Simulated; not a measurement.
# Pb2Th2, r2SCAN: a self-consistent calculation at fixed positions

Program: an electronic-structure code (development build), plane waves with its own PAW datasets. The cell is a known structure type with other elements put in, then strained and with its atoms displaced. It was generated, and needn't be a real material.

## Input

Lengths are in Å, energies in eV and positions fractional. Keys for the starting density, mixing and convergence are left out.

```yaml
crystal:
  lattice:
    - [6.823042, 0.007674, 0.012044]
    - [0.007674, 6.822153, -0.001715]
    - [0.00978, -0.001393, 5.520079]
  atoms:
    - { symbol: Pb, position: [0.502507, 0.514361, 0.984602] }
    - { symbol: Pb, position: [0.002461, 0.001711, 0.011216] }
    - { symbol: Th, position: [0.995114, 0.512586, 0.511389] }
    - { symbol: Th, position: [0.520271, 0.994444, 0.473738] }
kpoints:
  mp_grid: { grid: [3, 3, 3], shift: [0.0, 0.0, 0.0] }
magnetization:
  spin_polarized: false
scf:
  occupations: { method: fermi_dirac }
  lower_state_search: "off"
hamiltonian:
  pseudopotentials: { kind: paw }
  xc: r2scan
basis:
  ecutwfc: 500
```

## Result

- Free energy: -50323.7491 eV per cell, -12580.9373 eV per atom (its zero depends on the PAW datasets)
- Energy extrapolated to zero smearing: -50323.5629 eV per cell
- Valence electrons: 52
- k-points at the start of the run: 14
- Spin: not polarised

Electrons near each atom are the smooth valence density's integral over a sphere (radii in Å: Pb 1.40, Th 1.40). The spheres may overlap, only waves up to 11 Å⁻¹ are summed, and the values aren't ionic charges.

| Atom | Electrons |
|---|---|
| Pb 1 | 11.83 |
| Pb 2 | 11.83 |
| Th 3 | 8.25 |
| Th 4 | 8.25 |

Long-wave Fourier components of the smooth valence density, as its integral over the cell times exp(-iG·r), in electrons:

| h k l | d, Å | Re | Im |
|---|---|---|---|
| 1 0 0 | 6.823 | 0.07 | 1.49 |
| 0 1 0 | 6.822 | 0.07 | 2.05 |
| 0 0 1 | 5.520 | 6.77 | -0.46 |
| 1 1 0 | 4.830 | 7.26 | -0.42 |
| 1 -1 0 | 4.819 | 7.42 | 1.13 |
| 1 0 1 | 4.299 | 0.00 | -1.24 |
| 0 1 -1 | 4.292 | 0.21 | 3.22 |
| 0 1 1 | 4.290 | 0.02 | -3.14 |
| 1 0 -1 | 4.284 | -0.19 | -0.82 |
| 1 1 1 | 3.639 | 27.8 | -1.17 |
| 1 -1 1 | 3.635 | 27.7 | 1.05 |
| 1 1 -1 | 3.631 | 27.5 | -2.57 |
| 1 -1 -1 | 3.625 | 27.4 | -0.34 |
| 2 0 0 | 3.412 | 25.6 | -1.39 |

This state isn't known to be the ground state.
